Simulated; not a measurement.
# Pt3S4Cs2, PBE: a self-consistent calculation at fixed positions

Program: an electronic-structure code (development build), plane waves with its own PAW datasets. The cell is disordered. It was generated, and needn't be a real material.

## Input

Lengths are in Å, energies in eV and positions fractional. Keys for the starting density, mixing and convergence are left out.

```yaml
crystal:
  lattice:
    - [6.160743, 1.589868, -1.21043]
    - [-1.947579, 5.378866, 0.07921]
    - [-0.026739, -0.375495, 6.696071]
  atoms:
    - { symbol: Pt, position: [0.426425, 0.556278, 0.747873] }
    - { symbol: S, position: [0.761418, 0.880954, 0.019832] }
    - { symbol: S, position: [0.967815, 0.334468, 0.494352] }
    - { symbol: S, position: [0.233032, 0.073475, 0.471876] }
    - { symbol: S, position: [0.79136, 0.496349, 0.915466] }
    - { symbol: Pt, position: [0.213088, 0.63409, 0.386462] }
    - { symbol: Pt, position: [0.421951, 0.750314, 0.10834] }
    - { symbol: Cs, position: [0.788241, 0.823994, 0.535557] }
    - { symbol: Cs, position: [0.172793, 0.207419, 0.009548] }
kpoints:
  mp_grid: { grid: [3, 3, 3], shift: [0.5, 0.5, 0.0] }
magnetization:
  spin_polarized: false
scf:
  occupations: { method: fermi_dirac }
  lower_state_search: "off"
hamiltonian:
  pseudopotentials: { kind: paw }
  xc: pbe
basis:
  ecutwfc: 420
```

## Result

- Free energy: -52517.2669 eV per cell, -5835.2519 eV per atom (its zero depends on the PAW datasets)
- Energy extrapolated to zero smearing: -52517.1529 eV per cell
- Valence electrons: 96
- k-points at the start of the run: 14
- Spin: not polarised

Electrons near each atom are the smooth valence density's integral over a sphere (radii in Å: Pt 1.40, S 1.32, Cs 1.40). The spheres may overlap, only waves up to 11 Å⁻¹ are summed, and the values aren't ionic charges.

| Atom | Electrons |
|---|---|
| Pt 1 | 16.82 |
| S 2 | 5.19 |
| S 3 | 5.17 |
| S 4 | 5.10 |
| S 5 | 5.16 |
| Pt 6 | 16.89 |
| Pt 7 | 16.89 |
| Cs 8 | 6.76 |
| Cs 9 | 6.74 |

Long-wave Fourier components of the smooth valence density, as the integral over the cell of the density times exp(-iG·r), in electrons:

| h k l | d, Å | Re | Im |
|---|---|---|---|
| 0 0 1 | 6.554 | -0.37 | -2.60 |
| 1 0 0 | 6.305 | -12.9 | -23.7 |
| 0 1 0 | 5.685 | -19.6 | 28.8 |
| 1 0 -1 | 5.108 | -3.62 | 13.2 |
| 1 -1 0 | 4.463 | 2.21 | 30.2 |
| 0 1 -1 | 4.425 | -5.19 | 10.9 |
| 0 1 1 | 4.176 | 13.4 | -7.95 |
| 1 0 1 | 4.133 | -23.3 | -0.22 |
| 1 1 0 | 4.017 | 14.5 | -7.44 |
| 1 -1 -1 | 3.877 | 2.80 | -16.1 |
| 1 1 -1 | 3.726 | -0.40 | -19.7 |
| 1 -1 1 | 3.526 | 8.58 | 22.5 |
| 0 0 2 | 3.277 | 8.72 | 0.85 |
| 1 0 -2 | 3.193 | 8.43 | -8.82 |

This state isn't known to be the ground state.
